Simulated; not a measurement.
# Eu4Ag4, r2SCAN: a self-consistent calculation at fixed positions

Program: an electronic-structure code (development build), plane waves with its own PAW datasets. The cell is a known structure type with other elements put in, at an estimated volume. It was generated, and needn't be a real material.

## Input

Lengths are in Å, energies in eV and positions fractional. Keys for the starting density, mixing and convergence are left out.

```yaml
crystal:
  lattice:
    - [7.25250375, 0.0, 0.0]
    - [0.0, 4.21154641, 0.0]
    - [0.0, 0.0, 7.47730148]
  atoms:
    - { symbol: Eu, position: [0.08454, 0.74738, 0.98765] }
    - { symbol: Eu, position: [0.58454, 0.25262, 0.98765] }
    - { symbol: Eu, position: [0.91546, 0.25262, 0.48765] }
    - { symbol: Eu, position: [0.41546, 0.74738, 0.48765] }
    - { symbol: Ag, position: [0.24904, 0.24785, 0.73788] }
    - { symbol: Ag, position: [0.74904, 0.75215, 0.73788] }
    - { symbol: Ag, position: [0.75096, 0.75215, 0.23788] }
    - { symbol: Ag, position: [0.25096, 0.24785, 0.23788] }
kpoints:
  mp_grid: { grid: [3, 4, 3], shift: [0.0, 0.5, 0.5] }
magnetization:
  spin_polarized: false
scf:
  occupations: { method: gaussian, width: 0.0908 }
  lower_state_search: standard
hamiltonian:
  pseudopotentials: { kind: paw }
  xc: r2scan
basis:
  ecutwfc: 500
```

## Result

- Free energy: -65507.0533 eV per cell, -8188.3817 eV per atom (its zero depends on the PAW datasets)
- Energy extrapolated to zero smearing: -65506.9985 eV per cell
- Valence electrons: 144
- k-points at the start of the run: 8
- Spin: not polarised

Electrons near each atom are the smooth valence density's integral over a sphere (radii in Å: Eu 1.40, Ag 1.40). The spheres may overlap, only waves up to 11 Å⁻¹ are summed, and the values aren't ionic charges.

| Atom | Electrons |
|---|---|
| Eu 1 | 14.67 |
| Eu 2 | 14.67 |
| Eu 3 | 14.67 |
| Eu 4 | 14.67 |
| Ag 5 | 18.17 |
| Ag 6 | 18.17 |
| Ag 7 | 18.17 |
| Ag 8 | 18.17 |

Long-wave Fourier components of the smooth valence density, as its integral over the cell times exp(-iG·r), in electrons:

| h k l | d, Å | Re | Im |
|---|---|---|---|
| 0 1 0 | 4.212 | 0.02 | 0.00 |
| 0 0 2 | 3.739 | -12.6 | -1.80 |
| 1 1 0 | 3.642 | -34.6 | 0.00 |
| 1 -1 0 | 3.642 | 34.6 | 0.00 |
| 2 0 0 | 3.626 | -35.4 | 0.00 |
| 1 1 1 | 3.274 | -2.44 | 35.5 |
| 1 1 -1 | 3.274 | 2.44 | 35.5 |
| 1 -1 1 | 3.274 | 2.44 | -35.5 |
| 1 -1 -1 | 3.274 | -2.44 | -35.5 |
| 2 0 1 | 3.263 | 3.43 | -35.8 |
| 2 0 -1 | 3.263 | -3.43 | -35.8 |
| 0 1 2 | 2.796 | -1.22 | -0.19 |
| 0 1 -2 | 2.796 | -1.22 | 0.19 |
| 2 1 0 | 2.748 | -0.91 | 0.00 |

This state isn't known to be the ground state.
